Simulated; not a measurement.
# Au4Sr2H8, a composed functional: a self-consistent calculation at fixed positions

Program: an electronic-structure code (development build), plane waves with its own PAW datasets. The cell is a known structure type with other elements put in, at an estimated volume. It was generated, and needn't be a real material.

## Input

Lengths are in Å, energies in eV and positions fractional. Keys for the starting density, mixing and convergence are left out.

```yaml
crystal:
  lattice:
    - [-2.854972, 3.884402, 0.0]
    - [2.854972, 0.0, 9.569289]
    - [2.854972, 3.884402, 0.0]
  atoms:
    - { symbol: Au, position: [0.28814, 0.57628, 0.96186] }
    - { symbol: Au, position: [0.96186, 0.92372, 0.28814] }
    - { symbol: Au, position: [0.71186, 0.42372, 0.03814] }
    - { symbol: Au, position: [0.03814, 0.07628, 0.71186] }
    - { symbol: Sr, position: [0.125, 0.25, 0.125] }
    - { symbol: Sr, position: [0.875, 0.75, 0.875] }
    - { symbol: H, position: [0.11932, 0.59446, 0.39906] }
    - { symbol: H, position: [0.47514, 0.59446, 0.50648] }
    - { symbol: H, position: [0.50648, 0.90554, 0.47514] }
    - { symbol: H, position: [0.39906, 0.90554, 0.11932] }
    - { symbol: H, position: [0.88068, 0.40554, 0.60094] }
    - { symbol: H, position: [0.52486, 0.40554, 0.49352] }
    - { symbol: H, position: [0.49352, 0.09446, 0.52486] }
    - { symbol: H, position: [0.60094, 0.09446, 0.88068] }
kpoints:
  mp_grid: { grid: [4, 2, 4], shift: [0.0, 0.0, 0.0] }
magnetization:
  spin_polarized: false
scf:
  occupations: { method: gaussian, width: 0.0702 }
  lower_state_search: "off"
hamiltonian:
  pseudopotentials: { kind: paw }
  xc: { exchange: { b88: 0.75, rpbe: 0.25 }, correlation: pbesol }
basis:
  ecutwfc: 420
```

## Result

- Free energy: -60047.5453 eV per cell, -4289.1104 eV per atom (its zero depends on the PAW datasets)
- Energy extrapolated to zero smearing: -60047.5417 eV per cell
- Valence electrons: 104
- k-points at the start of the run: 14
- Spin: not polarised

Electrons near each atom are the smooth valence density's integral over a sphere (radii in Å: Au 1.40, Sr 1.40, H 0.66). The spheres may overlap, only waves up to 11 Å⁻¹ are summed, and the values aren't ionic charges.

| Atom | Electrons |
|---|---|
| Au 1 | 17.86 |
| Au 2 | 17.86 |
| Au 3 | 17.86 |
| Au 4 | 17.86 |
| Sr 5 | 8.10 |
| Sr 6 | 8.10 |
| H 7 | 0.52 |
| H 8 | 0.52 |
| H 9 | 0.52 |
| H 10 | 0.52 |
| H 11 | 0.52 |
| H 12 | 0.52 |
| H 13 | 0.52 |
| H 14 | 0.52 |

Long-wave Fourier components of the smooth valence density, as its integral over the cell times exp(-iG·r), in electrons:

| h k l | d, Å | Re | Im |
|---|---|---|---|
| 0 2 0 | 4.785 | 24.5 | 0.00 |
| 0 0 1 | 4.473 | 28.0 | 0.00 |
| 0 1 1 | 4.473 | -28.0 | 0.00 |
| 1 0 0 | 4.473 | 28.0 | 0.00 |
| 1 -1 0 | 4.473 | 28.0 | 0.00 |
| 1 1 0 | 3.732 | 30.0 | 0.00 |
| 1 -2 0 | 3.732 | 30.0 | 0.00 |
| 0 1 -1 | 3.732 | -30.0 | 0.00 |
| 0 2 1 | 3.732 | 30.0 | 0.00 |
| 1 1 1 | 3.599 | 13.5 | 0.00 |
| 1 -1 1 | 3.599 | -13.5 | 0.00 |
| 1 2 0 | 2.942 | -20.9 | 0.00 |
| 1 -3 0 | 2.942 | -20.9 | 0.00 |
| 0 2 -1 | 2.942 | -20.9 | 0.00 |

This state isn't known to be the ground state.
